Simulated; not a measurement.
# TiS, a composed functional: a self-consistent calculation at fixed positions

Program: an electronic-structure code (development build), plane waves with its own PAW datasets. The cell is a known structure type with other elements put in, at an estimated volume. It was generated, and needn't be a real material.

## Input

Lengths are in Å, energies in eV and positions fractional. Keys for the starting density, mixing and convergence are left out.

```yaml
crystal:
  lattice:
    - [0.0, 2.575374, 2.575374]
    - [2.575374, 0.0, 2.575374]
    - [2.575374, 2.575374, 0.0]
  atoms:
    - { symbol: Ti, position: [0.0, 0.0, 0.0], spin: 1.0 }
    - { symbol: S, position: [0.5, 0.5, 0.5], spin: 0.0 }
kpoints:
  mp_grid: { grid: [6, 6, 6], shift: [0, 0, 0] }
magnetization:
  spin_polarized: true
scf:
  occupations: { method: fermi_dirac, width: 0.0463 }
hamiltonian:
  pseudopotentials: { kind: paw }
  xc:
    exchange: hjs_pbesol
    correlation: pbesol
    exx: { coeff: 0.272, omega: 0.28 }
basis:
  ecutwfc: 420
```

## Result

- Free energy: -3375.0838 eV per cell, -1687.5419 eV per atom (its zero depends on the PAW datasets)
- Energy extrapolated to zero smearing: -3375.0810 eV per cell
- Valence electrons: 18
- k-points at the start of the run: 16
- Spin: collinear
- Total spin moment of the cell: about 1.9 μB

Electrons near each atom are the smooth valence density's integral over a sphere (radii in Å: Ti 1.40, S 1.32). The spheres may overlap, only waves up to 11 Å⁻¹ are summed, and the values aren't ionic charges. The spin moments are the program's own, from other spheres that don't overlap.

| Atom | Electrons | Spin moment, μB |
|---|---|---|
| Ti 1 | 10.85 | 1.47 |
| S 2 | 5.55 | 0.04 |

Long-wave Fourier components of the smooth valence density, as the integral over the cell of the density times exp(-iG·r), in electrons:

| h k l | d, Å | Re | Im |
|---|---|---|---|
| 0 0 1 | 2.974 | 4.69 | 0.00 |
| 0 1 0 | 2.974 | 4.64 | 0.00 |
| 1 0 0 | 2.974 | 4.64 | 0.00 |
| 1 1 1 | 2.974 | 4.64 | 0.00 |
| 0 1 1 | 2.575 | 8.36 | 0.00 |
| 1 0 1 | 2.575 | 8.36 | 0.00 |
| 1 1 0 | 2.575 | 8.36 | 0.00 |
| 1 2 1 | 1.821 | 4.67 | 0.00 |
| 2 1 1 | 1.821 | 4.67 | 0.00 |
| 0 1 -1 | 1.821 | 4.86 | 0.00 |
| 1 0 -1 | 1.821 | 4.86 | 0.00 |
| 1 1 2 | 1.821 | 4.86 | 0.00 |
| 1 -1 0 | 1.821 | 4.67 | 0.00 |
| 0 1 2 | 1.553 | 3.28 | 0.00 |

This state isn't known to be the ground state. A hybrid can settle in a wrong state on a partly filled d or f shell, so these values are doubtful.
